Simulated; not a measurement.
# Ir4Sn3, r2SCAN with spin-orbit coupling: a self-consistent calculation at fixed positions

Program: an electronic-structure code (development build), plane waves with its own PAW datasets. The cell is a crystal's, with a point defect. It was generated, and needn't be a real material.

## Input

Lengths are in Å, energies in eV and positions fractional. Keys for the starting density, mixing and convergence are left out.

```yaml
crystal:
  lattice:
    - [6.061268, 3.445531, -0.27941]
    - [-1.988219, 3.389753, -0.007584]
    - [-0.192259, -0.123388, 5.633091]
  atoms:
    - { symbol: Ir, position: [0.991966, 0.010885, 0.995412] }
    - { symbol: Ir, position: [0.494622, 0.485843, 0.992838] }
    - { symbol: Ir, position: [0.014958, 0.997772, 0.505194] }
    - { symbol: Ir, position: [0.523926, 0.486868, 0.504563] }
    - { symbol: Sn, position: [0.671568, 0.007631, 0.250969] }
    - { symbol: Sn, position: [0.342193, 0.98968, 0.761245] }
    - { symbol: Sn, position: [0.856377, 0.501611, 0.749886] }
kpoints:
  mp_grid: { grid: [3, 5, 3], shift: [0.5, 0.5, 0.5] }
magnetization:
  noncollinear: true
  spin_orbit: true
scf:
  occupations: { method: fermi_dirac }
hamiltonian:
  pseudopotentials: { kind: paw_fr }
  xc: r2scan
basis:
  ecutwfc: 500
```

## Result

- Free energy: -65777.9668 eV per cell, -9396.8524 eV per atom (its zero depends on the PAW datasets)
- Energy extrapolated to zero smearing: -65777.8741 eV per cell
- Valence electrons: 110
- k-points at the start of the run: 23
- Spin: spinor wavefunctions, with every site's spin moment under 0.01 μB

Electrons near each atom are the smooth valence density's integral over a sphere (radii in Å: Ir 1.40, Sn 1.40). The spheres may overlap, only waves up to 11 Å⁻¹ are summed, and the values aren't ionic charges.

| Atom | Electrons |
|---|---|
| Ir 1 | 15.95 |
| Ir 2 | 16.09 |
| Ir 3 | 15.93 |
| Ir 4 | 15.99 |
| Sn 5 | 12.44 |
| Sn 6 | 12.50 |
| Sn 7 | 12.53 |

Long-wave Fourier components of the smooth valence density, as its integral over the cell times exp(-iG·r), in electrons:

| h k l | d, Å | Re | Im |
|---|---|---|---|
| 1 0 0 | 6.955 | -4.84 | 11.4 |
| 0 0 1 | 5.619 | 0.74 | 13.6 |
| 1 0 -1 | 4.554 | -10.4 | -6.93 |
| 1 0 1 | 4.208 | 9.00 | 4.30 |
| 0 1 0 | 3.929 | 9.80 | -2.53 |
| 2 0 0 | 3.477 | 33.7 | 6.12 |
| 1 -1 0 | 3.442 | 28.8 | -9.73 |
| 1 1 0 | 3.401 | 30.5 | -7.13 |
| 0 1 -1 | 3.227 | 1.51 | 7.81 |
| 0 1 1 | 3.213 | -0.42 | -9.59 |
| 2 0 -1 | 3.070 | 22.7 | 6.51 |
| 1 -1 -1 | 2.983 | -19.9 | 7.70 |
| 1 1 -1 | 2.967 | -20.7 | 6.09 |
| 1 -1 1 | 2.889 | 19.2 | -0.60 |

This state isn't known to be the ground state.
